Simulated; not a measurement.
# NH3, PBE: a self-consistent calculation at fixed positions

Program: an electronic-structure code (development build), plane waves with its own PAW datasets. The system is an isolated atom, molecule or cluster in a periodic box.

## Input

Lengths are in Å, energies in eV and positions fractional. Keys for the starting density, mixing and convergence are left out.

```yaml
crystal:
  lattice:
    - [9.777252, 0.0, 0.0]
    - [0.0, 9.07733, 0.0]
    - [0.0, 0.0, 9.743781]
  atoms:
    - { symbol: "N", position: [0.502508122, 0.467828877, 0.481443417] }
    - { symbol: H, position: [0.423924494, 0.543388165, 0.506471287] }
    - { symbol: H, position: [0.576075506, 0.502305544, 0.425380709] }
    - { symbol: H, position: [0.570602022, 0.456611835, 0.574619291] }
kpoints:
  mp_grid: { grid: [1, 1, 1], shift: [0.0, 0.0, 0.0] }
magnetization:
  spin_polarized: false
scf:
  occupations: { method: fermi_dirac, width: 0.0268 }
  lower_state_search: "off"
hamiltonian:
  pseudopotentials: { kind: paw }
  xc: pbe
basis:
  ecutwfc: 420
```

## Result

- Free energy: -432.1346 eV per cell, -108.0336 eV per atom (its zero depends on the PAW datasets)
- Energy extrapolated to zero smearing: -432.1346 eV per cell
- Valence electrons: 8
- k-points at the start of the run: 1
- Spin: not polarised

Electrons near each atom are the smooth valence density's integral over a sphere (radii in Å: N 1.02, H 0.66). The spheres may overlap, only waves up to 11 Å⁻¹ are summed, and the values aren't ionic charges.

| Atom | Electrons |
|---|---|
| N 1 | 5.35 |
| H 2 | 0.88 |
| H 3 | 1.09 |
| H 4 | 0.79 |

Long-wave Fourier components of the smooth valence density, as its integral over the cell times exp(-iG·r), in electrons:

| h k l | d, Å | Re | Im |
|---|---|---|---|
| 1 0 0 | 9.777 | -7.43 | 0.41 |
| 0 0 1 | 9.744 | -7.45 | -0.58 |
| 0 1 0 | 9.077 | -7.39 | -1.09 |
| 1 0 1 | 6.902 | 6.95 | 0.23 |
| 1 0 -1 | 6.902 | 6.92 | -0.89 |
| 1 1 0 | 6.652 | 7.01 | 0.65 |
| 1 -1 0 | 6.652 | 6.73 | -1.44 |
| 0 1 1 | 6.642 | 6.82 | 1.56 |
| 0 1 -1 | 6.642 | 6.95 | 0.47 |
| 1 1 1 | 5.494 | -6.50 | -1.14 |
| 1 1 -1 | 5.494 | -6.59 | -0.17 |
| 1 -1 1 | 5.494 | -6.37 | 0.73 |
| 1 -1 -1 | 5.494 | -6.20 | 1.86 |
| 2 0 0 | 4.889 | 5.97 | -0.68 |

This state isn't known to be the ground state.
